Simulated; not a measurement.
# CrF3, PBE +U: a self-consistent calculation at fixed positions

Program: an electronic-structure code (development build), plane waves with its own PAW datasets. The cell is a known structure type with other elements put in, at an estimated volume. It was generated, and needn't be a real material.

## Input

Lengths are in Å, energies in eV and positions fractional. Keys for the starting density, mixing and convergence are left out.

```yaml
crystal:
  lattice:
    - [3.89949552, 0.0, 0.0]
    - [0.0, 3.89949552, 0.0]
    - [0.0, 0.0, 3.89949552]
  atoms:
    - { symbol: Cr, position: [0.0, 0.0, 0.0], spin: 3.0 }
    - { symbol: F, position: [0.5, 0.0, 0.0] }
    - { symbol: F, position: [0.0, 0.5, 0.0] }
    - { symbol: F, position: [0.0, 0.0, 0.5] }
kpoints:
  mp_grid: { grid: [5, 5, 5], shift: [0.5, 0.5, 0.5] }
magnetization:
  spin_polarized: true
scf:
  occupations: { method: gaussian, width: 0.0493 }
hamiltonian:
  pseudopotentials: { kind: paw }
  xc: pbe
  hubbard:
    projectors: all-electron-ortho-atomic
    sites: [{ species: Cr, l: d, u_eff: 3.85 }]
basis:
  ecutwfc: 420
```

## Result

- Free energy: -5803.0052 eV per cell, -1450.7513 eV per atom (its zero depends on the PAW datasets)
- Energy extrapolated to zero smearing: -5803.0052 eV per cell
- Valence electrons: 35
- k-points at the start of the run: 10
- Spin: collinear
- Total spin moment of the cell: about 3.0 μB

Electrons near each atom are the smooth valence density's integral over a sphere (radii in Å: Cr 1.40, F 0.96). The spheres may overlap, only waves up to 11 Å⁻¹ are summed, and the values aren't ionic charges. The spin moments are the program's own, from other spheres that don't overlap.

| Atom | Electrons | Spin moment, μB |
|---|---|---|
| Cr 1 | 13.73 | 2.44 |
| F 2 | 6.75 | 0.02 |
| F 3 | 6.75 | 0.02 |
| F 4 | 6.75 | 0.02 |

Eigenvalues of the Hubbard occupation matrices (spin up; spin down):

- Cr 1 3d: 0.23 0.23 0.97 0.97 0.97; 0.08 0.08 0.08 0.18 0.18

Long-wave Fourier components of the smooth valence density, as the integral over the cell of the density times exp(-iG·r), in electrons:

| h k l | d, Å | Re | Im |
|---|---|---|---|
| 0 0 1 | 3.900 | 16.5 | 0.00 |
| 0 1 0 | 3.900 | 16.5 | 0.00 |
| 1 0 0 | 3.900 | 16.5 | 0.00 |
| 0 1 1 | 2.757 | 3.39 | 0.00 |
| 0 1 -1 | 2.757 | 3.39 | 0.00 |
| 1 0 1 | 2.757 | 3.39 | 0.00 |
| 1 0 -1 | 2.757 | 3.39 | 0.00 |
| 1 1 0 | 2.757 | 3.39 | 0.00 |
| 1 -1 0 | 2.757 | 3.39 | 0.00 |
| 1 1 1 | 2.251 | -6.03 | 0.00 |
| 1 1 -1 | 2.251 | -6.03 | 0.00 |
| 1 -1 1 | 2.251 | -6.03 | 0.00 |
| 1 -1 -1 | 2.251 | -6.03 | 0.00 |
| 0 0 2 | 1.950 | 18.1 | 0.00 |

This state isn't known to be the ground state.
